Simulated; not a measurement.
# Pb2Tl4Hf2Se7Pt, a composed functional: a self-consistent calculation at fixed positions

Program: an electronic-structure code (development build), plane waves with its own PAW datasets. The cell is a crystal's, with a point defect. It was generated, and needn't be a real material.

## Input

Lengths are in Å, energies in eV and positions fractional. Keys for the starting density, mixing and convergence are left out.

```yaml
crystal:
  lattice:
    - [0.003186, 8.267341, -0.041008]
    - [7.762236, -4.130672, -0.109857]
    - [2.331707, 0.032751, -6.51255]
  atoms:
    - { symbol: Pb, position: [0.633246, 0.021076, 0.734209] }
    - { symbol: Pb, position: [0.382285, 0.002109, 0.264623] }
    - { symbol: Tl, position: [0.626524, 0.511434, 0.768908] }
    - { symbol: Tl, position: [0.120286, 0.48963, 0.740538] }
    - { symbol: Tl, position: [0.358249, 0.514238, 0.191938] }
    - { symbol: Tl, position: [0.879011, 0.500514, 0.290151] }
    - { symbol: Hf, position: [0.128115, 0.99797, 0.743736] }
    - { symbol: Hf, position: [0.868006, 0.008038, 0.257333] }
    - { symbol: Se, position: [0.191262, 0.198783, 0.96906] }
    - { symbol: Se, position: [0.008674, 0.803093, 0.525083] }
    - { symbol: Se, position: [0.803831, 0.800881, 0.006184] }
    - { symbol: Se, position: [0.989316, 0.211058, 0.485005] }
    - { symbol: Se, position: [0.473805, 0.222681, 0.545513] }
    - { symbol: Pt, position: [0.247137, 0.809659, 0.954391] }
    - { symbol: Se, position: [0.562235, 0.793653, 0.453451] }
    - { symbol: Se, position: [0.765466, 0.229248, 0.025747] }
kpoints:
  mp_grid: { grid: [3, 3, 3], shift: [0.5, 0.5, 0.5] }
magnetization:
  spin_polarized: false
scf:
  occupations: { method: fermi_dirac }
  lower_state_search: "off"
hamiltonian:
  pseudopotentials: { kind: paw }
  xc: { exchange: { slater: 0.13, b88: 0.87 }, correlation: pbesol }
basis:
  ecutwfc: 420
```

## Result

- Free energy: -151869.7626 eV per cell, -9491.8602 eV per atom (its zero depends on the PAW datasets)
- Energy extrapolated to zero smearing: -151869.7586 eV per cell
- Valence electrons: 262
- k-points at the start of the run: 14
- Spin: not polarised

Electrons near each atom are the smooth valence density's integral over a sphere (radii in Å: Pb 1.40, Tl 1.40, Hf 1.40, Se 1.40, Pt 1.40). The spheres may overlap, only waves up to 11 Å⁻¹ are summed, and the values aren't ionic charges.

| Atom | Electrons |
|---|---|
| Pb 1 | 12.00 |
| Pb 2 | 11.92 |
| Tl 3 | 11.23 |
| Tl 4 | 11.23 |
| Tl 5 | 11.18 |
| Tl 6 | 11.22 |
| Hf 7 | 24.20 |
| Hf 8 | 24.07 |
| Se 9 | 15.16 |
| Se 10 | 15.18 |
| Se 11 | 15.10 |
| Se 12 | 15.17 |
| Se 13 | 15.10 |
| Pt 14 | 17.03 |
| Se 15 | 15.21 |
| Se 16 | 15.11 |

Long-wave Fourier components of the smooth valence density, as its integral over the cell times exp(-iG·r), in electrons:

| h k l | d, Å | Re | Im |
|---|---|---|---|
| 0 1 0 | 7.266 | 58.9 | -1.64 |
| 1 -1 0 | 7.194 | 20.5 | 0.59 |
| 1 0 0 | 7.177 | 30.1 | 2.48 |
| 0 0 1 | 6.472 | -0.51 | 6.31 |
| 0 1 1 | 5.997 | -1.71 | 2.77 |
| 1 0 1 | 5.314 | 32.0 | -5.51 |
| 1 -1 -1 | 5.266 | -33.9 | -2.47 |
| 1 -1 1 | 4.457 | 29.8 | 4.13 |
| 1 0 -1 | 4.421 | -23.2 | -8.01 |
| 1 -2 0 | 4.184 | 7.98 | -7.88 |
| 1 1 0 | 4.174 | 17.1 | -2.47 |
| 0 1 -1 | 4.159 | -5.00 | 0.20 |
| 1 1 1 | 4.139 | 22.7 | -1.07 |
| 2 -1 0 | 4.133 | -5.06 | 2.57 |

This state isn't known to be the ground state.
